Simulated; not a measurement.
# Pt5TeMn, PBE with spin-orbit coupling: a self-consistent calculation at fixed positions

Program: an electronic-structure code (development build), plane waves with its own PAW datasets. The cell is a known structure type with other elements put in, then strained and with its atoms displaced. It was generated, and needn't be a real material.

## Input

Lengths are in Å, energies in eV and positions fractional. Keys for the starting density, mixing and convergence are left out.

```yaml
crystal:
  lattice:
    - [4.001804, -0.071163, 0.027649]
    - [-0.071163, 4.098525, -0.006653]
    - [0.049885, -0.012003, 7.52976]
  atoms:
    - { symbol: Pt, position: [0.987797, 0.485028, 0.284502] }
    - { symbol: Pt, position: [0.505642, 0.985716, 0.286105] }
    - { symbol: Pt, position: [0.992315, 0.484653, 0.71829] }
    - { symbol: Pt, position: [0.515902, 0.006213, 0.721416] }
    - { symbol: Pt, position: [0.00905, 0.995808, 0.997008] }
    - { symbol: Te, position: [0.99788, 0.998314, 0.502076] }
    - { symbol: Mn, position: [0.495988, 0.504223, 0.012156] }
kpoints:
  mp_grid: { grid: [5, 5, 3], shift: [0.5, 0.0, 0.0] }
magnetization:
  noncollinear: true
  spin_orbit: true
scf:
  occupations: { method: fermi_dirac }
hamiltonian:
  pseudopotentials: { kind: paw_fr }
  xc: pbe
basis:
  ecutwfc: 420
```

## Result

- Free energy: -73667.9442 eV per cell, -10523.9920 eV per atom (its zero depends on the PAW datasets)
- Energy extrapolated to zero smearing: -73667.7362 eV per cell
- Valence electrons: 121
- k-points at the start of the run: 38
- Spin: spinor wavefunctions, with every site's spin moment under 0.01 μB

Electrons near each atom are the smooth valence density's integral over a sphere (radii in Å: Pt 1.40, Te 1.40, Mn 1.40). The spheres may overlap, only waves up to 11 Å⁻¹ are summed, and the values aren't ionic charges.

| Atom | Electrons |
|---|---|
| Pt 1 | 16.99 |
| Pt 2 | 17.03 |
| Pt 3 | 16.99 |
| Pt 4 | 17.03 |
| Pt 5 | 16.79 |
| Te 6 | 14.58 |
| Mn 7 | 14.09 |

Long-wave Fourier components of the smooth valence density, as its integral over the cell times exp(-iG·r), in electrons:

| h k l | d, Å | Re | Im |
|---|---|---|---|
| 0 0 1 | 7.529 | 2.61 | -0.35 |
| 0 1 0 | 4.097 | 13.0 | -1.10 |
| 1 0 0 | 4.000 | 12.7 | 2.58 |
| 0 0 2 | 3.765 | -11.8 | -0.06 |
| 0 1 -1 | 3.603 | -11.0 | -0.51 |
| 0 1 1 | 3.594 | -7.78 | 2.22 |
| 1 0 1 | 3.552 | -10.1 | -0.55 |
| 1 0 -1 | 3.513 | -9.07 | -3.00 |
| 1 -1 0 | 2.913 | -12.3 | 2.35 |
| 1 1 0 | 2.813 | -11.4 | -2.45 |
| 0 1 -2 | 2.776 | 9.37 | -0.26 |
| 0 1 2 | 2.768 | 8.36 | 4.12 |
| 1 0 2 | 2.760 | 8.98 | -2.02 |
| 1 -1 1 | 2.728 | 19.3 | -1.49 |

This state isn't known to be the ground state.
